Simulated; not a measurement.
# Bi4MnS7, PBEsol +U: a self-consistent calculation at fixed positions

Program: an electronic-structure code (development build), plane waves with its own PAW datasets. The cell is a crystal's, with a point defect. It was generated, and needn't be a real material.

## Input

Lengths are in Å, energies in eV and positions fractional. Keys for the starting density, mixing and convergence are left out.

```yaml
crystal:
  lattice:
    - [0.092789, 4.011441, 0.007644]
    - [6.547389, -1.85478, 0.048099]
    - [2.984563, 0.048397, -11.393262]
  atoms:
    - { symbol: Bi, position: [0.125306, 0.247421, 0.066681] }
    - { symbol: Mn, position: [0.898024, 0.760878, 0.927484], spin: 4.5 }
    - { symbol: Bi, position: [0.325973, 0.649918, 0.332164] }
    - { symbol: Bi, position: [0.707529, 0.361992, 0.659429] }
    - { symbol: Bi, position: [0.015151, 0.018549, 0.495632] }
    - { symbol: S, position: [0.000675, 0.932769, 0.299765] }
    - { symbol: S, position: [0.04094, 0.062242, 0.700034] }
    - { symbol: S, position: [0.237019, 0.509895, 0.855401] }
    - { symbol: S, position: [0.757944, 0.482066, 0.147972] }
    - { symbol: S, position: [0.339183, 0.71109, 0.547991] }
    - { symbol: S, position: [0.658368, 0.297817, 0.456446] }
    - { symbol: S, position: [0.498985, 0.988096, 0.003276] }
kpoints:
  mp_grid: { grid: [5, 3, 2], shift: [0.5, 0.0, 0.0] }
magnetization:
  spin_polarized: true
scf:
  occupations: { method: methfessel_paxton, width: 0.1243 }
hamiltonian:
  pseudopotentials: { kind: paw }
  xc: pbesol
  hubbard:
    sites: [{ species: Mn, l: d, u_eff: 1.56 }]
    projectors: all-electron-ortho-atomic
basis:
  ecutwfc: 420
```

## Result

- Free energy: -59032.7763 eV per cell, -4919.3980 eV per atom (its zero depends on the PAW datasets)
- Energy extrapolated to zero smearing: -59032.7764 eV per cell
- Valence electrons: 117
- k-points at the start of the run: 16
- Spin: collinear
- Total spin moment of the cell: about 5.0 μB

Electrons near each atom are the smooth valence density's integral over a sphere (radii in Å: Bi 1.40, Mn 1.40, S 1.32). The spheres may overlap, only waves up to 11 Å⁻¹ are summed, and the values aren't ionic charges. The spin moments are the program's own, from other spheres that don't overlap.

| Atom | Electrons | Spin moment, μB |
|---|---|---|
| Bi 1 | 12.63 | 0.01 |
| Mn 2 | 13.59 | 4.48 |
| Bi 3 | 12.64 | 0.01 |
| Bi 4 | 12.65 | 0.01 |
| Bi 5 | 12.89 | 0.00 |
| S 6 | 5.37 | 0.01 |
| S 7 | 5.31 | 0.01 |
| S 8 | 5.17 | 0.01 |
| S 9 | 5.16 | 0.01 |
| S 10 | 5.27 | 0.01 |
| S 11 | 5.37 | 0.01 |
| S 12 | 5.18 | 0.01 |

Eigenvalues of the Hubbard occupation matrices (spin up; spin down):

- Mn 2 3d: 0.98 0.99 1.00 1.00 1.00; 0.02 0.03 0.03 0.09 0.13

Long-wave Fourier components of the smooth valence density, as its integral over the cell times exp(-iG·r), in electrons:

| h k l | d, Å | Re | Im |
|---|---|---|---|
| 0 0 1 | 11.416 | -4.47 | -0.19 |
| 0 1 0 | 6.387 | -0.41 | 0.34 |
| 0 1 1 | 6.269 | 1.40 | 1.95 |
| 0 0 2 | 5.708 | 19.5 | 1.07 |
| 0 1 -1 | 5.068 | -9.78 | 2.89 |
| 0 1 2 | 4.896 | -15.4 | -0.24 |
| 1 0 0 | 3.875 | 18.9 | -1.16 |
| 0 1 -2 | 3.816 | 42.4 | -2.70 |
| 0 0 3 | 3.805 | 12.8 | 3.03 |
| 1 -1 0 | 3.776 | 11.6 | -2.15 |
| 1 0 1 | 3.752 | -6.08 | 3.04 |
| 0 1 3 | 3.692 | -30.4 | 0.23 |
| 1 -1 -1 | 3.668 | -4.93 | -0.87 |
| 1 0 -1 | 3.592 | 18.9 | -2.29 |

This state isn't known to be the ground state.
